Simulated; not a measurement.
# Pb2Ni3S2Bi4P4, r2SCAN: a self-consistent calculation at fixed positions

Program: an electronic-structure code (development build), plane waves with its own PAW datasets. The cell is a stack of two films. It was generated, and needn't be a real material.

## Input

Lengths are in Å, energies in eV and positions fractional. Keys for the starting density, mixing and convergence are left out.

```yaml
crystal:
  lattice:
    - [4.978081, -0.032355, -0.134455]
    - [-2.517058, 4.422586, 0.110445]
    - [-0.462701, 0.171733, 17.347319]
  atoms:
    - { symbol: Pb, position: [0.899368, 0.905362, 0.138609] }
    - { symbol: Pb, position: [0.229342, 0.556741, 0.297296] }
    - { symbol: Ni, position: [0.379308, 0.435454, 0.136971] }
    - { symbol: Ni, position: [0.235082, 0.095105, 0.298025] }
    - { symbol: Ni, position: [0.385517, 0.882653, 0.136143] }
    - { symbol: S, position: [0.624131, 0.270864, 0.226528] }
    - { symbol: S, position: [0.081522, 0.481599, 0.035181] }
    - { symbol: Bi, position: [0.516946, 0.957008, 0.417803] }
    - { symbol: Bi, position: [0.196759, 0.296926, 0.584619] }
    - { symbol: Bi, position: [0.893031, 0.610841, 0.73992] }
    - { symbol: Bi, position: [0.531952, 0.931274, 0.898906] }
    - { symbol: P, position: [0.197891, 0.263425, 0.4643] }
    - { symbol: P, position: [0.874871, 0.616168, 0.623003] }
    - { symbol: P, position: [0.519837, 0.922983, 0.786426] }
    - { symbol: P, position: [0.181726, 0.250912, 0.943098] }
kpoints:
  mp_grid: { grid: [4, 4, 1], shift: [0.0, 0.5, 0.5] }
magnetization:
  spin_polarized: false
scf:
  occupations: { method: fermi_dirac, width: 0.0184 }
  lower_state_search: "off"
hamiltonian:
  pseudopotentials: { kind: paw }
  xc: r2scan
basis:
  ecutwfc: 500
```

## Result

- Free energy: -95856.1239 eV per cell, -6390.4083 eV per atom (its zero depends on the PAW datasets)
- Energy extrapolated to zero smearing: -95856.1161 eV per cell
- Valence electrons: 174
- k-points at the start of the run: 8
- Spin: not polarised

Electrons near each atom are the smooth valence density's integral over a sphere (radii in Å: Pb 1.40, Ni 1.38, S 1.32, Bi 1.40, P 1.39). The spheres may overlap, only waves up to 11 Å⁻¹ are summed, and the values aren't ionic charges.

| Atom | Electrons |
|---|---|
| Pb 1 | 12.20 |
| Pb 2 | 12.17 |
| Ni 3 | 17.90 |
| Ni 4 | 17.85 |
| Ni 5 | 17.78 |
| S 6 | 5.47 |
| S 7 | 5.31 |
| Bi 8 | 12.79 |
| Bi 9 | 13.08 |
| Bi 10 | 13.20 |
| Bi 11 | 13.31 |
| P 12 | 4.86 |
| P 13 | 5.06 |
| P 14 | 5.31 |
| P 15 | 4.25 |

Long-wave Fourier components of the smooth valence density, as its integral over the cell times exp(-iG·r), in electrons:

| h k l | d, Å | Re | Im |
|---|---|---|---|
| 0 0 1 | 17.326 | 12.4 | -42.4 |
| 0 0 2 | 8.663 | -24.7 | -20.3 |
| 0 0 3 | 5.775 | -16.8 | -4.45 |
| 0 1 0 | 4.405 | 13.3 | 1.62 |
| 1 -1 0 | 4.353 | -0.61 | 9.30 |
| 0 0 4 | 4.332 | -32.1 | -0.60 |
| 1 0 0 | 4.308 | -19.5 | -42.8 |
| 0 1 1 | 4.289 | -3.83 | 1.40 |
| 1 -1 -1 | 4.279 | -10.2 | 15.4 |
| 0 1 -1 | 4.250 | 9.90 | 29.3 |
| 1 0 -1 | 4.218 | 24.4 | -14.7 |
| 1 -1 1 | 4.167 | -1.13 | -2.80 |
| 1 0 1 | 4.145 | -49.1 | 22.0 |
| 1 -1 -2 | 3.981 | 0.50 | 47.5 |

This state isn't known to be the ground state.
